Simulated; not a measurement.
# BeCu, PBE: a self-consistent calculation at fixed positions

Program: an electronic-structure code (development build), plane waves with its own PAW datasets. The cell is a known structure type with other elements put in, at an estimated volume. It was generated, and needn't be a real material.

## Input

Lengths are in Å, energies in eV and positions fractional. Keys for the starting density, mixing and convergence are left out.

```yaml
crystal:
  lattice:
    - [0.0, 2.189983, 2.189983]
    - [2.189983, 0.0, 2.189983]
    - [2.189983, 2.189983, 0.0]
  atoms:
    - { symbol: Be, position: [0.0, 0.0, 0.0] }
    - { symbol: Cu, position: [0.25, 0.25, 0.25] }
kpoints:
  mp_grid: { grid: [7, 7, 7], shift: [0.0, 0.0, 0.0] }
magnetization:
  spin_polarized: false
scf:
  occupations: { method: fermi_dirac }
  lower_state_search: "off"
hamiltonian:
  pseudopotentials: { kind: paw }
  xc: pbe
basis:
  ecutwfc: 420
```

## Result

- Free energy: -6714.9577 eV per cell, -3357.4789 eV per atom (its zero depends on the PAW datasets)
- Energy extrapolated to zero smearing: -6714.9492 eV per cell
- Valence electrons: 21
- k-points at the start of the run: 20
- Spin: not polarised

Electrons near each atom are the smooth valence density's integral over a sphere (radii in Å: Be 1.31, Cu 1.40). The spheres may overlap, only waves up to 11 Å⁻¹ are summed, and the values aren't ionic charges.

| Atom | Electrons |
|---|---|
| Be 1 | 3.44 |
| Cu 2 | 19.07 |

Long-wave Fourier components of the smooth valence density, as the integral over the cell of the density times exp(-iG·r), in electrons:

| h k l | d, Å | Re | Im |
|---|---|---|---|
| 0 0 1 | 2.529 | 0.34 | -13.3 |
| 0 1 0 | 2.529 | 0.34 | -13.3 |
| 1 0 0 | 2.529 | 0.34 | -13.3 |
| 1 1 1 | 2.529 | 0.34 | 13.3 |
| 0 1 1 | 2.190 | -12.0 | 0.00 |
| 1 0 1 | 2.190 | -12.0 | 0.00 |
| 1 1 0 | 2.190 | -12.0 | 0.00 |
| 0 1 -1 | 1.549 | 8.83 | 0.00 |
| 1 0 -1 | 1.549 | 8.83 | 0.00 |
| 1 1 2 | 1.549 | 8.83 | 0.00 |
| 1 2 1 | 1.549 | 8.83 | 0.00 |
| 1 -1 0 | 1.549 | 8.83 | 0.00 |
| 2 1 1 | 1.549 | 8.83 | 0.00 |
| 0 1 2 | 1.321 | -0.09 | 7.21 |

This state isn't known to be the ground state.
